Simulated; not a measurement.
# O5Cu3LuBa2, r2SCAN: a self-consistent calculation at fixed positions

Program: an electronic-structure code (development build), plane waves with its own PAW datasets. The cell is a crystal's, with a point defect. It was generated, and needn't be a real material.

## Input

Lengths are in Å, energies in eV and positions fractional. Keys for the starting density, mixing and convergence are left out.

```yaml
crystal:
  lattice:
    - [3.90567, -0.007856, -0.021285]
    - [-0.007856, 3.73715, 0.149218]
    - [-0.065637, 0.46014, 12.098377]
  atoms:
    - { symbol: O, position: [0.944626, 0.961134, 0.172103] }
    - { symbol: O, position: [0.986594, 0.062608, 0.861462] }
    - { symbol: Cu, position: [0.989864, 0.991874, 0.352077] }
    - { symbol: Cu, position: [0.902185, 0.029015, 0.64595] }
    - { symbol: Lu, position: [0.477134, 0.494184, 0.513643] }
    - { symbol: Ba, position: [0.441931, 0.492761, 0.195974] }
    - { symbol: Ba, position: [0.517087, 0.552477, 0.785619] }
    - { symbol: Cu, position: [0.959652, 0.9907, 0.989895] }
    - { symbol: O, position: [0.974621, 0.518083, 0.382517] }
    - { symbol: O, position: [0.046237, 0.514575, 0.639488] }
    - { symbol: O, position: [0.507033, 0.018488, 0.613897] }
kpoints:
  mp_grid: { grid: [5, 5, 2], shift: [0.5, 0.0, 0.0] }
magnetization:
  spin_polarized: false
scf:
  occupations: { method: fermi_dirac, width: 0.085 }
  lower_state_search: "off"
hamiltonian:
  pseudopotentials: { kind: paw }
  xc: r2scan
basis:
  ecutwfc: 500
```

## Result

- Free energy: -49413.9647 eV per cell, -4492.1786 eV per atom (its zero depends on the PAW datasets)
- Energy extrapolated to zero smearing: -49413.9417 eV per cell
- Valence electrons: 132
- k-points at the start of the run: 26
- Spin: not polarised

Electrons near each atom are the smooth valence density's integral over a sphere (radii in Å: O 0.95, Cu 1.40, Lu 1.40, Ba 1.40). The spheres may overlap, only waves up to 11 Å⁻¹ are summed, and the values aren't ionic charges.

| Atom | Electrons |
|---|---|
| O 1 | 5.62 |
| O 2 | 5.86 |
| Cu 3 | 19.01 |
| Cu 4 | 20.17 |
| Lu 5 | 22.96 |
| Ba 6 | 7.41 |
| Ba 7 | 7.46 |
| Cu 8 | 19.56 |
| O 9 | 5.70 |
| O 10 | 5.76 |
| O 11 | 5.99 |

Long-wave Fourier components of the smooth valence density, as its integral over the cell times exp(-iG·r), in electrons:

| h k l | d, Å | Re | Im |
|---|---|---|---|
| 0 0 1 | 12.070 | -28.9 | 7.19 |
| 0 0 2 | 6.035 | 13.5 | -7.81 |
| 0 0 3 | 4.023 | 19.8 | 13.3 |
| 1 0 0 | 3.905 | 30.5 | 12.0 |
| 0 1 0 | 3.729 | 23.3 | -0.76 |
| 1 0 -1 | 3.727 | 22.7 | 8.17 |
| 1 0 1 | 3.704 | 11.0 | -5.38 |
| 0 1 1 | 3.643 | 25.8 | 3.23 |
| 0 1 -1 | 3.487 | 17.1 | 1.09 |
| 1 0 -2 | 3.295 | -13.0 | -15.2 |
| 0 1 2 | 3.289 | -8.80 | 1.04 |
| 1 0 2 | 3.263 | -3.89 | 12.6 |
| 0 1 -2 | 3.067 | -4.73 | -2.35 |
| 0 0 4 | 3.018 | -10.7 | 1.95 |

This state isn't known to be the ground state.
